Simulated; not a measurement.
# SrF2, a composed functional: a self-consistent calculation at fixed positions

Program: an electronic-structure code (development build), plane waves with its own PAW datasets. The cell is a known structure type with other elements put in, at an estimated volume. It was generated, and needn't be a real material.

## Input

Lengths are in Å, energies in eV and positions fractional. Keys for the starting density, mixing and convergence are left out.

```yaml
crystal:
  lattice:
    - [0.0, 3.025585, 3.025585]
    - [3.025585, 0.0, 3.025585]
    - [3.025585, 3.025585, 0.0]
  atoms:
    - { symbol: Sr, position: [0.0, 0.0, 0.0] }
    - { symbol: F, position: [0.25, 0.25, 0.25] }
    - { symbol: F, position: [0.75, 0.75, 0.75] }
kpoints:
  mp_grid: { grid: [3, 3, 3], shift: [0, 0, 0] }
magnetization:
  spin_polarized: false
scf:
  occupations: { method: fermi_dirac }
hamiltonian:
  pseudopotentials: { kind: paw }
  xc:
    exchange: pbe
    correlation: pbe
    exx: { coeff: 0.429, omega: 0.169 }
basis:
  ecutwfc: 420
```

## Result

The hybrid ran on the mesh above. Its free energy and density were then corrected to a 5×5×5 mesh, by adding the change that a PBE run showed between the two meshes.

- Free energy: -5171.1398 eV per cell, -1723.7133 eV per atom (its zero depends on the PAW datasets)
- Valence electrons: 24
- k-points at the start of the run: 4
- Spin: not polarised

Electrons near each atom are the smooth valence density's integral over a sphere (radii in Å: Sr 1.40, F 0.96). The spheres may overlap, only waves up to 11 Å⁻¹ are summed, and the values aren't ionic charges.

| Atom | Electrons |
|---|---|
| Sr 1 | 7.93 |
| F 2 | 6.76 |
| F 3 | 6.76 |

Long-wave Fourier components of the smooth valence density, as its integral over the cell times exp(-iG·r), in electrons:

| h k l | d, Å | Re | Im |
|---|---|---|---|
| 0 1 0 | 3.494 | 5.47 | 0.00 |
| 1 0 0 | 3.494 | 5.47 | 0.00 |
| 0 0 1 | 3.494 | 5.47 | 0.00 |
| 1 1 1 | 3.494 | 5.47 | 0.00 |
| 0 1 1 | 3.026 | -6.60 | 0.00 |
| 1 0 1 | 3.026 | -6.60 | 0.00 |
| 1 1 0 | 3.026 | -6.60 | 0.00 |
| 0 1 -1 | 2.139 | 11.4 | 0.00 |
| 1 0 -1 | 2.139 | 11.4 | 0.00 |
| 1 1 2 | 2.139 | 11.4 | 0.00 |
| 1 2 1 | 2.139 | 11.4 | 0.00 |
| 1 -1 0 | 2.139 | 11.4 | 0.00 |
| 2 1 1 | 2.139 | 11.4 | 0.00 |
| 0 2 1 | 1.825 | 1.80 | 0.00 |

This state isn't known to be the ground state.
